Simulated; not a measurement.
# As3Ge2S8K2, a composed functional: a self-consistent calculation at fixed positions

Program: an electronic-structure code (development build), plane waves with its own PAW datasets. The cell is a known structure type with other elements put in, then strained and with its atoms displaced. It was generated, and needn't be a real material.

## Input

Lengths are in Å, energies in eV and positions fractional. Keys for the starting density, mixing and convergence are left out.

```yaml
crystal:
  lattice:
    - [4.827452, 4.01173, -0.024575]
    - [4.840753, -4.026993, 0.051381]
    - [0.760317, 0.086263, -9.468362]
  atoms:
    - { symbol: As, position: [0.619008, 0.351307, 0.512643] }
    - { symbol: As, position: [0.122068, 0.865033, 0.486183] }
    - { symbol: As, position: [0.475184, 0.515831, 0.997506] }
    - { symbol: Ge, position: [0.107351, 0.437267, 0.263452] }
    - { symbol: Ge, position: [0.594432, 0.888663, 0.724453] }
    - { symbol: S, position: [0.239766, 0.253436, 0.459812] }
    - { symbol: S, position: [0.748382, 0.761003, 0.536034] }
    - { symbol: S, position: [0.229876, 0.276091, 0.071773] }
    - { symbol: S, position: [0.723153, 0.735407, 0.920925] }
    - { symbol: S, position: [0.759887, 0.392711, 0.249537] }
    - { symbol: S, position: [0.61361, 0.240334, 0.742336] }
    - { symbol: S, position: [0.198987, 0.744435, 0.248086] }
    - { symbol: S, position: [0.2441, 0.836603, 0.742479] }
    - { symbol: K, position: [0.636337, 0.925601, 0.200923] }
    - { symbol: K, position: [0.071507, 0.367139, 0.767589] }
kpoints:
  mp_grid: { grid: [3, 3, 2], shift: [0.0, 0.0, 0.5] }
magnetization:
  spin_polarized: false
scf:
  occupations: { method: fermi_dirac, width: 0.0659 }
  lower_state_search: "off"
hamiltonian:
  pseudopotentials: { kind: paw }
  xc:
    exchange: { pbe: { weight: 1.0, kappa: 0.503, mu: 0.113 } }
    correlation: pbe
basis:
  ecutwfc: 420
```

## Result

- Free energy: -32928.4342 eV per cell, -2195.2289 eV per atom (its zero depends on the PAW datasets)
- Energy extrapolated to zero smearing: -32928.3914 eV per cell
- Valence electrons: 139
- k-points at the start of the run: 9
- Spin: not polarised

Electrons near each atom are the smooth valence density's integral over a sphere (radii in Å: As 1.40, Ge 1.40, S 1.32, K 1.40). The spheres may overlap, only waves up to 11 Å⁻¹ are summed, and the values aren't ionic charges.

| Atom | Electrons |
|---|---|
| As 1 | 13.81 |
| As 2 | 13.73 |
| As 3 | 13.78 |
| Ge 4 | 13.52 |
| Ge 5 | 13.49 |
| S 6 | 5.21 |
| S 7 | 5.35 |
| S 8 | 5.40 |
| S 9 | 5.41 |
| S 10 | 5.22 |
| S 11 | 5.35 |
| S 12 | 5.39 |
| S 13 | 5.21 |
| K 14 | 7.84 |
| K 15 | 7.84 |

Long-wave Fourier components of the smooth valence density, as its integral over the cell times exp(-iG·r), in electrons:

| h k l | d, Å | Re | Im |
|---|---|---|---|
| 0 0 1 | 9.469 | -15.2 | 0.41 |
| 0 1 0 | 6.187 | -14.9 | 2.82 |
| 1 0 0 | 6.159 | -13.7 | -2.17 |
| 1 0 1 | 5.320 | -24.3 | -17.0 |
| 0 1 1 | 5.265 | -20.4 | 16.0 |
| 0 1 -1 | 5.098 | -7.65 | -12.7 |
| 1 0 -1 | 5.019 | -0.75 | 14.4 |
| 1 1 0 | 4.820 | -2.58 | 4.35 |
| 0 0 2 | 4.735 | -2.35 | -4.14 |
| 1 1 1 | 4.436 | -4.84 | -3.63 |
| 1 1 -1 | 4.167 | -17.1 | -2.37 |
| 1 -1 0 | 4.019 | 0.92 | 5.55 |
| 1 0 2 | 3.875 | -5.90 | 8.33 |
| 0 1 2 | 3.826 | -8.65 | -7.24 |

This state isn't known to be the ground state.
